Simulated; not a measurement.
# Cu2F6K2, r2SCAN: a self-consistent calculation at fixed positions

Program: an electronic-structure code (development build), plane waves with its own PAW datasets. The cell is a known structure type with other elements put in, at an estimated volume. It was generated, and needn't be a real material.

## Input

Lengths are in Å, energies in eV and positions fractional. Keys for the starting density, mixing and convergence are left out.

```yaml
crystal:
  lattice:
    - [4.05269941, 0.0, 0.0]
    - [0.0, 4.05269941, 0.0]
    - [0.0, 0.0, 8.10539882]
  atoms:
    - { symbol: Cu, position: [0.0, 0.0, 0.0], spin: 1.0 }
    - { symbol: Cu, position: [0.0, 0.0, 0.5], spin: 1.0 }
    - { symbol: F, position: [0.5, 0.0, 0.0] }
    - { symbol: F, position: [0.5, 0.0, 0.5] }
    - { symbol: F, position: [0.0, 0.5, 0.0] }
    - { symbol: F, position: [0.0, 0.5, 0.5] }
    - { symbol: F, position: [0.0, 0.0, 0.25] }
    - { symbol: F, position: [0.0, 0.0, 0.75] }
    - { symbol: K, position: [0.5, 0.5, 0.25] }
    - { symbol: K, position: [0.5, 0.5, 0.75] }
kpoints:
  mp_grid: { grid: [5, 5, 3], shift: [0.5, 0.5, 0.5] }
magnetization:
  spin_polarized: true
scf:
  occupations: { method: gaussian, width: 0.0215 }
hamiltonian:
  pseudopotentials: { kind: paw }
  xc: r2scan
basis:
  ecutwfc: 500
```

## Result

- Free energy: -21212.2520 eV per cell, -2121.2252 eV per atom (its zero depends on the PAW datasets)
- Energy extrapolated to zero smearing: -21212.2515 eV per cell
- Valence electrons: 98
- k-points at the start of the run: 12
- Spin: collinear
- Total spin moment of the cell: about 2.0 μB

Electrons near each atom are the smooth valence density's integral over a sphere (radii in Å: Cu 1.40, F 0.96, K 1.40). The spheres may overlap, only waves up to 11 Å⁻¹ are summed, and the values aren't ionic charges. The spin moments are the program's own, from other spheres that don't overlap.

| Atom | Electrons | Spin moment, μB |
|---|---|---|
| Cu 1 | 18.64 | 0.77 |
| Cu 2 | 18.64 | 0.77 |
| F 3 | 6.74 | 0.08 |
| F 4 | 6.74 | 0.08 |
| F 5 | 6.74 | 0.08 |
| F 6 | 6.74 | 0.08 |
| F 7 | 6.74 | 0.08 |
| F 8 | 6.74 | 0.08 |
| K 9 | 7.86 | 0.00 |
| K 10 | 7.86 | 0.00 |

Long-wave Fourier components of the smooth valence density, as the integral over the cell of the density times exp(-iG·r), in electrons:

| h k l | d, Å | Re | Im |
|---|---|---|---|
| 0 0 2 | 4.053 | 31.8 | 0.00 |
| 0 1 0 | 4.053 | 31.8 | 0.00 |
| 1 0 0 | 4.053 | 31.8 | 0.00 |
| 0 1 2 | 2.866 | 27.1 | 0.00 |
| 0 1 -2 | 2.866 | 27.1 | 0.00 |
| 1 0 2 | 2.866 | 27.1 | 0.00 |
| 1 0 -2 | 2.866 | 27.1 | 0.00 |
| 1 1 0 | 2.866 | 27.1 | 0.00 |
| 1 -1 0 | 2.866 | 27.1 | 0.00 |
| 1 1 2 | 2.340 | -10.2 | 0.00 |
| 1 1 -2 | 2.340 | -10.2 | 0.00 |
| 1 -1 2 | 2.340 | -10.2 | 0.00 |
| 1 -1 -2 | 2.340 | -10.2 | 0.00 |
| 0 0 4 | 2.026 | 53.4 | 0.00 |

This state isn't known to be the ground state.
